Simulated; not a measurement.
# Li8Fe2Ba2, r2SCAN: a self-consistent calculation at fixed positions

Program: an electronic-structure code (development build), plane waves with its own PAW datasets. The cell is a known structure type with other elements put in, at an estimated volume. It was generated, and needn't be a real material.

## Input

Lengths are in Å, energies in eV and positions fractional. Keys for the starting density, mixing and convergence are left out.

```yaml
crystal:
  lattice:
    - [-6.015281, 0.0, 0.0]
    - [0.0, 0.0, 4.371751]
    - [0.0, 7.667576, 2.185875]
  atoms:
    - { symbol: Li, position: [0.9926, 0.0799, 0.8402] }
    - { symbol: Li, position: [0.4926, 0.9201, 0.1598] }
    - { symbol: Li, position: [0.2764, 0.669, 0.662] }
    - { symbol: Li, position: [0.7764, 0.331, 0.338] }
    - { symbol: Fe, position: [0.99884, 0.58647, 0.82706] }
    - { symbol: Fe, position: [0.49884, 0.41353, 0.17294] }
    - { symbol: Ba, position: [0.54, 0.15076, 0.69848] }
    - { symbol: Ba, position: [0.04, 0.84924, 0.30152] }
    - { symbol: Li, position: [0.801, 0.6989, 0.6022] }
    - { symbol: Li, position: [0.301, 0.3011, 0.3978] }
    - { symbol: Li, position: [0.1645, 0.4689, 0.0622] }
    - { symbol: Li, position: [0.6645, 0.5311, 0.9378] }
kpoints:
  mp_grid: { grid: [3, 4, 3], shift: [0.0, 0.0, 0.5] }
magnetization:
  spin_polarized: false
scf:
  occupations: { method: gaussian, width: 0.0677 }
  lower_state_search: "off"
hamiltonian:
  pseudopotentials: { kind: paw }
  xc: r2scan
basis:
  ecutwfc: 500
```

## Result

- Free energy: -22527.1046 eV per cell, -1877.2587 eV per atom (its zero depends on the PAW datasets)
- Energy extrapolated to zero smearing: -22527.0935 eV per cell
- Valence electrons: 76
- k-points at the start of the run: 14
- Spin: not polarised

Electrons near each atom are the smooth valence density's integral over a sphere (radii in Å: Li 1.40, Fe 1.40, Ba 1.40). The spheres may overlap, only waves up to 11 Å⁻¹ are summed, and the values aren't ionic charges.

| Atom | Electrons |
|---|---|
| Li 1 | 3.13 |
| Li 2 | 3.13 |
| Li 3 | 3.16 |
| Li 4 | 3.16 |
| Fe 5 | 15.71 |
| Fe 6 | 15.71 |
| Ba 7 | 7.51 |
| Ba 8 | 7.51 |
| Li 9 | 3.22 |
| Li 10 | 3.22 |
| Li 11 | 3.40 |
| Li 12 | 3.40 |

Long-wave Fourier components of the smooth valence density, as its integral over the cell times exp(-iG·r), in electrons:

| h k l | d, Å | Re | Im |
|---|---|---|---|
| 0 0 1 | 7.668 | 9.74 | 0.00 |
| 1 0 1 | 4.733 | -3.62 | 16.8 |
| 1 0 -1 | 4.733 | 3.62 | -16.8 |
| 0 1 0 | 4.204 | -20.8 | 0.00 |
| 0 1 1 | 4.204 | -20.8 | 0.00 |
| 0 0 2 | 3.834 | -22.3 | 0.00 |
| 1 1 0 | 3.446 | 0.80 | 17.7 |
| 1 1 1 | 3.446 | -0.80 | -17.7 |
| 1 -1 0 | 3.446 | -0.80 | -17.7 |
| 1 -1 -1 | 3.446 | 0.80 | 17.7 |
| 0 1 2 | 3.322 | -2.05 | 0.00 |
| 0 1 -1 | 3.322 | -2.05 | 0.00 |
| 1 0 2 | 3.233 | -1.39 | 25.5 |
| 1 0 -2 | 3.233 | 1.39 | -25.5 |

This state isn't known to be the ground state.
